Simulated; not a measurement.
# Tl3La, RPBE: a self-consistent calculation at fixed positions

Program: an electronic-structure code (development build), plane waves with its own PAW datasets. The cell is strained, with displaced atoms. It was generated, and needn't be a real material.

## Input

Lengths are in Å, energies in eV and positions fractional. Keys for the starting density, mixing and convergence are left out.

```yaml
crystal:
  lattice:
    - [4.88116, -0.026597, 0.061388]
    - [-0.026597, 4.886366, 0.004573]
    - [0.061388, 0.004573, 4.845357]
  atoms:
    - { symbol: Tl, position: [0.963512, 0.507257, 0.46791] }
    - { symbol: Tl, position: [0.472094, 0.975144, 0.511908] }
    - { symbol: Tl, position: [0.535886, 0.469854, 0.946117] }
    - { symbol: La, position: [0.943551, 0.962192, 0.033753] }
kpoints:
  mp_grid: { grid: [4, 4, 4], shift: [0.5, 0.0, 0.0] }
magnetization:
  spin_polarized: false
scf:
  occupations: { method: gaussian, width: 0.017 }
  lower_state_search: "off"
hamiltonian:
  pseudopotentials: { kind: paw }
  xc: rpbe
basis:
  ecutwfc: 420
```

## Result

- Free energy: -40637.7276 eV per cell, -10159.4319 eV per atom (its zero depends on the PAW datasets)
- Energy extrapolated to zero smearing: -40637.7275 eV per cell
- Valence electrons: 50
- k-points at the start of the run: 32
- Spin: not polarised

Electrons near each atom are the smooth valence density's integral over a sphere (radii in Å: Tl 1.40, La 1.40). The spheres may overlap, only waves up to 11 Å⁻¹ are summed, and the values aren't ionic charges.

| Atom | Electrons |
|---|---|
| Tl 1 | 11.34 |
| Tl 2 | 11.32 |
| Tl 3 | 11.34 |
| La 4 | 8.25 |

Long-wave Fourier components of the smooth valence density, as its integral over the cell times exp(-iG·r), in electrons:

| h k l | d, Å | Re | Im |
|---|---|---|---|
| 0 1 0 | 4.886 | -2.95 | 1.83 |
| 1 0 0 | 4.880 | -3.14 | 5.25 |
| 0 0 1 | 4.844 | -3.34 | 0.53 |
| 1 0 1 | 3.482 | -2.36 | -2.71 |
| 1 -1 0 | 3.472 | -3.46 | -4.93 |
| 0 1 1 | 3.444 | -2.06 | -3.26 |
| 0 1 -1 | 3.437 | -3.51 | -0.45 |
| 1 1 0 | 3.434 | -3.36 | -1.55 |
| 1 0 -1 | 3.395 | -2.86 | 8.49 |
| 1 -1 1 | 2.844 | 22.2 | 1.78 |
| 1 1 1 | 2.827 | 21.6 | 7.29 |
| 1 -1 -1 | 2.800 | 20.6 | -2.18 |
| 1 1 -1 | 2.776 | 20.3 | 2.49 |
| 0 2 0 | 2.443 | 17.6 | 4.31 |

This state isn't known to be the ground state.
